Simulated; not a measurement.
# SnF2, B3LYP: a self-consistent calculation at fixed positions

Program: an electronic-structure code (development build), plane waves with its own PAW datasets. The cell is a known structure type with other elements put in, at an estimated volume. It was generated, and needn't be a real material.

## Input

Lengths are in Å, energies in eV and positions fractional. Keys for the starting density, mixing and convergence are left out.

```yaml
crystal:
  lattice:
    - [0.0, 2.889221, 2.889221]
    - [2.889221, 0.0, 2.889221]
    - [2.889221, 2.889221, 0.0]
  atoms:
    - { symbol: Sn, position: [0.0, 0.0, 0.0] }
    - { symbol: F, position: [0.25, 0.25, 0.25] }
    - { symbol: F, position: [0.75, 0.75, 0.75] }
kpoints:
  mp_grid: { grid: [3, 3, 3], shift: [0, 0, 0] }
magnetization:
  spin_polarized: false
scf:
  occupations: { method: fermi_dirac }
hamiltonian:
  pseudopotentials: { kind: paw }
  xc: b3lyp
basis:
  ecutwfc: 420
```

## Result

The hybrid ran on the mesh above. Its free energy and density were then corrected to a 5×5×5 mesh, by adding the change that a BLYP run showed between the two meshes.

- Free energy: -7661.4897 eV per cell, -2553.8299 eV per atom (its zero depends on the PAW datasets)
- Valence electrons: 28
- k-points at the start of the run: 4
- Spin: not polarised

Electrons near each atom are the smooth valence density's integral over a sphere (radii in Å: Sn 1.40, F 0.96). The spheres may overlap, only waves up to 11 Å⁻¹ are summed, and the values aren't ionic charges.

| Atom | Electrons |
|---|---|
| Sn 1 | 11.86 |
| F 2 | 6.72 |
| F 3 | 6.72 |

Long-wave Fourier components of the smooth valence density, as the integral over the cell of the density times exp(-iG·r), in electrons:

| h k l | d, Å | Re | Im |
|---|---|---|---|
| 0 1 0 | 3.336 | 8.80 | 0.00 |
| 1 0 0 | 3.336 | 8.80 | 0.00 |
| 0 0 1 | 3.336 | 8.80 | 0.00 |
| 1 1 1 | 3.336 | 8.80 | 0.00 |
| 0 1 1 | 2.889 | -3.01 | 0.00 |
| 1 0 1 | 2.889 | -3.01 | 0.00 |
| 1 1 0 | 2.889 | -3.01 | 0.00 |
| 0 1 -1 | 2.043 | 13.7 | 0.00 |
| 1 0 -1 | 2.043 | 13.7 | 0.00 |
| 1 1 2 | 2.043 | 13.7 | 0.00 |
| 1 2 1 | 2.043 | 13.7 | 0.00 |
| 1 -1 0 | 2.043 | 13.7 | 0.00 |
| 2 1 1 | 2.043 | 13.7 | 0.00 |
| 0 1 2 | 1.742 | 4.32 | 0.00 |

This state isn't known to be the ground state.
